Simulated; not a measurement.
# Ge2F12MnNb, PBE: a self-consistent calculation at fixed positions

Program: an electronic-structure code (development build), plane waves with its own PAW datasets. The cell is a stack of two films. It was generated, and needn't be a real material.

## Input

Lengths are in Å, energies in eV and positions fractional. Keys for the starting density, mixing and convergence are left out.

```yaml
crystal:
  lattice:
    - [5.768536, -0.012646, 0.032545]
    - [-2.708287, -4.798718, -0.010657]
    - [0.055886, -0.009482, 9.982601]
  atoms:
    - { symbol: Ge, position: [0.589206, 0.926893, 0.190081], spin: 0.0 }
    - { symbol: Ge, position: [0.243821, 0.255988, 0.417664], spin: 0.0 }
    - { symbol: F, position: [0.955689, 0.105669, 0.30862], spin: 0.0 }
    - { symbol: F, position: [0.403833, 0.550018, 0.310629], spin: 0.0 }
    - { symbol: F, position: [0.22801, 0.739729, 0.049437], spin: 0.0 }
    - { symbol: F, position: [0.777729, 0.29623, 0.049388], spin: 0.0 }
    - { symbol: F, position: [0.400152, 0.100133, 0.315916], spin: 0.0 }
    - { symbol: F, position: [0.776023, 0.737242, 0.045302], spin: 0.0 }
    - { symbol: Mn, position: [0.402215, 0.613416, 0.909516], spin: 4.5 }
    - { symbol: Nb, position: [0.034439, 0.941705, 0.683288], spin: 1.0 }
    - { symbol: F, position: [0.183445, 0.191867, 0.845887], spin: 0.0 }
    - { symbol: F, position: [0.343189, 0.206628, 0.576052], spin: 0.0 }
    - { symbol: F, position: [0.244903, 0.759111, 0.737505], spin: 0.0 }
    - { symbol: F, position: [0.881078, 0.664816, 0.524163], spin: 0.0 }
    - { symbol: F, position: [0.699147, 0.666731, 0.794687], spin: 0.0 }
    - { symbol: F, position: [0.83755, 0.125746, 0.612896], spin: 0.0 }
kpoints:
  mp_grid: { grid: [4, 4, 2], shift: [0.0, 0.5, 0.5] }
magnetization:
  spin_polarized: true
scf:
  occupations: { method: cold, width: 0.0245 }
hamiltonian:
  pseudopotentials: { kind: paw }
  xc: pbe
basis:
  ecutwfc: 420
```

## Result

- Free energy: -26741.9297 eV per cell, -1671.3706 eV per atom (its zero depends on the PAW datasets)
- Energy extrapolated to zero smearing: -26741.9294 eV per cell
- Valence electrons: 140
- k-points at the start of the run: 16
- Spin: collinear
- Total spin moment of the cell: about 5.5 μB

Electrons near each atom are the smooth valence density's integral over a sphere (radii in Å: Ge 1.40, F 0.96, Mn 1.40, Nb 1.40). The spheres may overlap, only waves up to 11 Å⁻¹ are summed, and the values aren't ionic charges. The spin moments are the program's own, from other spheres that don't overlap.

| Atom | Electrons | Spin moment, μB |
|---|---|---|
| Ge 1 | 12.35 | 0.01 |
| Ge 2 | 14.37 | 0.00 |
| F 3 | 6.71 | 0.00 |
| F 4 | 6.74 | 0.01 |
| F 5 | 6.62 | 0.05 |
| F 6 | 6.56 | 0.01 |
| F 7 | 6.73 | 0.00 |
| F 8 | 6.57 | 0.04 |
| Mn 9 | 13.99 | 3.89 |
| Nb 10 | 11.49 | 0.31 |
| F 11 | 6.69 | 0.03 |
| F 12 | 6.81 | 0.00 |
| F 13 | 6.70 | 0.01 |
| F 14 | 6.63 | 0.01 |
| F 15 | 6.72 | 0.03 |
| F 16 | 6.65 | -0.01 |

Long-wave Fourier components of the smooth valence density, as its integral over the cell times exp(-iG·r), in electrons:

| h k l | d, Å | Re | Im |
|---|---|---|---|
| 0 0 1 | 9.982 | -0.15 | 2.06 |
| 1 0 0 | 5.030 | -6.04 | -15.4 |
| 0 0 2 | 4.991 | -4.48 | 3.60 |
| 1 -1 0 | 4.861 | 25.6 | 12.6 |
| 0 1 0 | 4.805 | 12.9 | 6.87 |
| 1 0 1 | 4.511 | -8.62 | 26.1 |
| 1 0 -1 | 4.473 | -20.0 | -5.57 |
| 1 -1 1 | 4.385 | -7.35 | 27.3 |
| 1 -1 -1 | 4.356 | -29.5 | 5.01 |
| 0 1 1 | 4.332 | -25.6 | 19.2 |
| 0 1 -1 | 4.326 | 0.68 | 33.1 |
| 1 0 2 | 3.562 | 33.3 | -10.2 |
| 1 0 -2 | 3.524 | -21.4 | 15.1 |
| 1 -1 2 | 3.497 | -11.4 | 15.1 |

This state isn't known to be the ground state.
